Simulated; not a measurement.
# Re4Si4, a composed functional: a self-consistent calculation at fixed positions

Program: an electronic-structure code (development build), plane waves with its own PAW datasets. The cell is strained, with displaced atoms. It was generated, and needn't be a real material.

## Input

Lengths are in Å, energies in eV and positions fractional. Keys for the starting density, mixing and convergence are left out.

```yaml
crystal:
  lattice:
    - [4.850495, 0.129821, -0.067296]
    - [0.129821, 4.724007, -0.210642]
    - [-0.067296, -0.210642, 4.793853]
  atoms:
    - { symbol: Re, position: [0.186147, 0.128217, 0.161855] }
    - { symbol: Re, position: [0.325811, 0.929346, 0.66224] }
    - { symbol: Re, position: [0.562242, 0.416614, 0.847503] }
    - { symbol: Re, position: [0.869632, 0.672198, 0.324872] }
    - { symbol: Si, position: [0.911324, 0.800829, 0.875846] }
    - { symbol: Si, position: [0.700178, 0.117302, 0.32418] }
    - { symbol: Si, position: [0.279414, 0.657865, 0.123894] }
    - { symbol: Si, position: [0.150174, 0.355006, 0.699798] }
kpoints:
  mp_grid: { grid: [2, 2, 2], shift: [0, 0, 0] }
magnetization:
  spin_polarized: false
scf:
  occupations: { method: fermi_dirac, width: 0.0738 }
hamiltonian:
  pseudopotentials: { kind: paw }
  xc:
    exchange: pbe
    correlation: pbe
    exx: { coeff: 0.283, omega: 0.164 }
basis:
  ecutwfc: 420
```

## Result

The hybrid ran on the mesh above. Its free energy and density were then corrected to a 4×4×4 mesh, by adding the change that a PBE run showed between the two meshes.

- Free energy: -46018.0471 eV per cell, -5752.2559 eV per atom (its zero depends on the PAW datasets)
- Valence electrons: 76
- k-points at the start of the run: 8
- Spin: not polarised

Electrons near each atom are the smooth valence density's integral over a sphere (radii in Å: Re 1.40, Si 1.40). The spheres may overlap, only waves up to 11 Å⁻¹ are summed, and the values aren't ionic charges.

| Atom | Electrons |
|---|---|
| Re 1 | 14.29 |
| Re 2 | 14.15 |
| Re 3 | 14.25 |
| Re 4 | 14.21 |
| Si 5 | 4.38 |
| Si 6 | 3.92 |
| Si 7 | 5.06 |
| Si 8 | 4.75 |

Long-wave Fourier components of the smooth valence density, as the integral over the cell of the density times exp(-iG·r), in electrons:

| h k l | d, Å | Re | Im |
|---|---|---|---|
| 1 0 0 | 4.844 | -1.34 | -9.10 |
| 0 0 1 | 4.779 | 3.16 | -0.75 |
| 0 1 0 | 4.705 | 2.75 | 1.88 |
| 0 1 -1 | 3.509 | -6.67 | -7.35 |
| 1 1 0 | 3.467 | -3.62 | -10.8 |
| 1 0 -1 | 3.444 | -7.04 | 15.4 |
| 1 0 1 | 3.361 | 0.68 | -19.2 |
| 1 -1 0 | 3.290 | 9.23 | -22.5 |
| 0 1 1 | 3.215 | -1.79 | -10.8 |
| 1 1 -1 | 2.922 | 5.30 | -13.3 |
| 1 -1 1 | 2.768 | 9.10 | -7.29 |
| 1 1 1 | 2.703 | 8.25 | 13.2 |
| 1 -1 -1 | 2.655 | 7.65 | 7.71 |
| 2 0 0 | 2.422 | -4.67 | 2.37 |

This state isn't known to be the ground state.
